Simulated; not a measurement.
# F6Pr2, a composed functional: a self-consistent calculation at fixed positions

Program: an electronic-structure code (development build), plane waves with its own PAW datasets. The cell is a known structure type with other elements put in, at an estimated volume. It was generated, and needn't be a real material.

## Input

Lengths are in Å, energies in eV and positions fractional. Keys for the starting density, mixing and convergence are left out.

```yaml
crystal:
  lattice:
    - [3.13552646, 5.43088971, 0.0]
    - [-3.13552646, 5.43088971, 0.0]
    - [0.0, 0.0, 3.49478599]
  atoms:
    - { symbol: F, position: [0.2971, 0.0858, 0.25] }
    - { symbol: F, position: [0.9142, 0.3829, 0.75] }
    - { symbol: F, position: [0.6171, 0.2971, 0.25] }
    - { symbol: F, position: [0.7029, 0.9142, 0.75] }
    - { symbol: F, position: [0.0858, 0.6171, 0.25] }
    - { symbol: F, position: [0.3829, 0.7029, 0.75] }
    - { symbol: Pr, position: [0.6667, 0.6666, 0.25] }
    - { symbol: Pr, position: [0.3334, 0.3333, 0.75] }
kpoints:
  mp_grid: { grid: [4, 4, 5], shift: [0.0, 0.0, 0.5] }
magnetization:
  spin_polarized: false
scf:
  occupations: { method: methfessel_paxton, width: 0.0744 }
  lower_state_search: "off"
hamiltonian:
  pseudopotentials: { kind: paw }
  xc:
    exchange: { pbe: { weight: 1.0, kappa: 1.151, mu: 0.2317 } }
    correlation: { pbe: { weight: 1.0, beta: 0.0561 } }
basis:
  ecutwfc: 420
```

## Result

- Free energy: -18800.6681 eV per cell, -2350.0835 eV per atom (its zero depends on the PAW datasets)
- Energy extrapolated to zero smearing: -18800.6609 eV per cell
- Valence electrons: 68
- k-points at the start of the run: 30
- Spin: not polarised

Electrons near each atom are the smooth valence density's integral over a sphere (radii in Å: F 0.96, Pr 1.40). The spheres may overlap, only waves up to 11 Å⁻¹ are summed, and the values aren't ionic charges.

| Atom | Electrons |
|---|---|
| F 1 | 6.72 |
| F 2 | 6.72 |
| F 3 | 6.72 |
| F 4 | 6.72 |
| F 5 | 6.72 |
| F 6 | 6.72 |
| Pr 7 | 10.34 |
| Pr 8 | 10.34 |

Long-wave Fourier components of the smooth valence density, as its integral over the cell times exp(-iG·r), in electrons:

| h k l | d, Å | Re | Im |
|---|---|---|---|
| 0 1 0 | 5.431 | -11.7 | 0.00 |
| 1 0 0 | 5.431 | -11.7 | 0.00 |
| 1 1 0 | 5.431 | -11.7 | 0.00 |
| 1 -1 0 | 3.135 | -1.09 | -0.01 |
| 1 2 0 | 3.135 | -1.09 | 0.00 |
| 2 1 0 | 3.135 | -1.09 | 0.00 |
| 0 1 1 | 2.939 | 0.71 | 0.00 |
| 0 1 -1 | 2.939 | -0.71 | 0.00 |
| 1 0 1 | 2.939 | 0.71 | 0.00 |
| 1 0 -1 | 2.939 | -0.71 | 0.00 |
| 1 1 1 | 2.939 | -0.71 | 0.00 |
| 1 1 -1 | 2.939 | 0.71 | 0.00 |
| 0 2 0 | 2.715 | -7.46 | 0.00 |
| 2 0 0 | 2.715 | -7.46 | 0.00 |

This state isn't known to be the ground state.
